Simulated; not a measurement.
# PtYb, HSE06: a self-consistent calculation at fixed positions

Program: an electronic-structure code (development build), plane waves with its own PAW datasets. The cell is a known structure type with other elements put in, at an estimated volume. It was generated, and needn't be a real material.

## Input

Lengths are in Å, energies in eV and positions fractional. Keys for the starting density, mixing and convergence are left out.

```yaml
crystal:
  lattice:
    - [3.406286, 0.0, 0.0]
    - [0.0, 3.406286, 0.0]
    - [0.0, 0.0, 3.406286]
  atoms:
    - { symbol: Pt, position: [0.0, 0.0, 0.0] }
    - { symbol: Yb, position: [0.5, 0.5, 0.5] }
kpoints:
  mp_grid: { grid: [3, 3, 3], shift: [0, 0, 0] }
magnetization:
  spin_polarized: false
scf:
  occupations: { method: methfessel_paxton, width: 0.0129 }
hamiltonian:
  pseudopotentials: { kind: paw }
  xc: hse06
basis:
  ecutwfc: 420
```

## Result

The hybrid ran on the mesh above. Its free energy and density were then corrected to a 5×5×5 mesh, by adding the change that a PBE run showed between the two meshes.

- Free energy: -26320.9587 eV per cell, -13160.4794 eV per atom (its zero depends on the PAW datasets)
- Valence electrons: 42
- k-points at the start of the run: 4
- Spin: not polarised

Electrons near each atom are the smooth valence density's integral over a sphere (radii in Å: Pt 1.40, Yb 1.40). The spheres may overlap, only waves up to 11 Å⁻¹ are summed, and the values aren't ionic charges.

| Atom | Electrons |
|---|---|
| Pt 1 | 17.07 |
| Yb 2 | 22.26 |

Long-wave Fourier components of the smooth valence density, as the integral over the cell of the density times exp(-iG·r), in electrons:

| h k l | d, Å | Re | Im |
|---|---|---|---|
| 0 0 1 | 3.406 | -5.51 | 0.00 |
| 0 1 0 | 3.406 | -5.51 | 0.00 |
| 1 0 0 | 3.406 | -5.51 | 0.00 |
| 0 1 1 | 2.409 | 22.7 | 0.00 |
| 0 1 -1 | 2.409 | 22.7 | 0.00 |
| 1 0 1 | 2.409 | 22.7 | 0.00 |
| 1 0 -1 | 2.409 | 22.7 | 0.00 |
| 1 1 0 | 2.409 | 22.7 | 0.00 |
| 1 -1 0 | 2.409 | 22.7 | 0.00 |
| 1 1 1 | 1.967 | -5.65 | 0.00 |
| 1 1 -1 | 1.967 | -5.65 | 0.00 |
| 1 -1 1 | 1.967 | -5.65 | 0.00 |
| 1 -1 -1 | 1.967 | -5.65 | 0.00 |
| 0 0 2 | 1.703 | 14.4 | 0.00 |

This state isn't known to be the ground state.
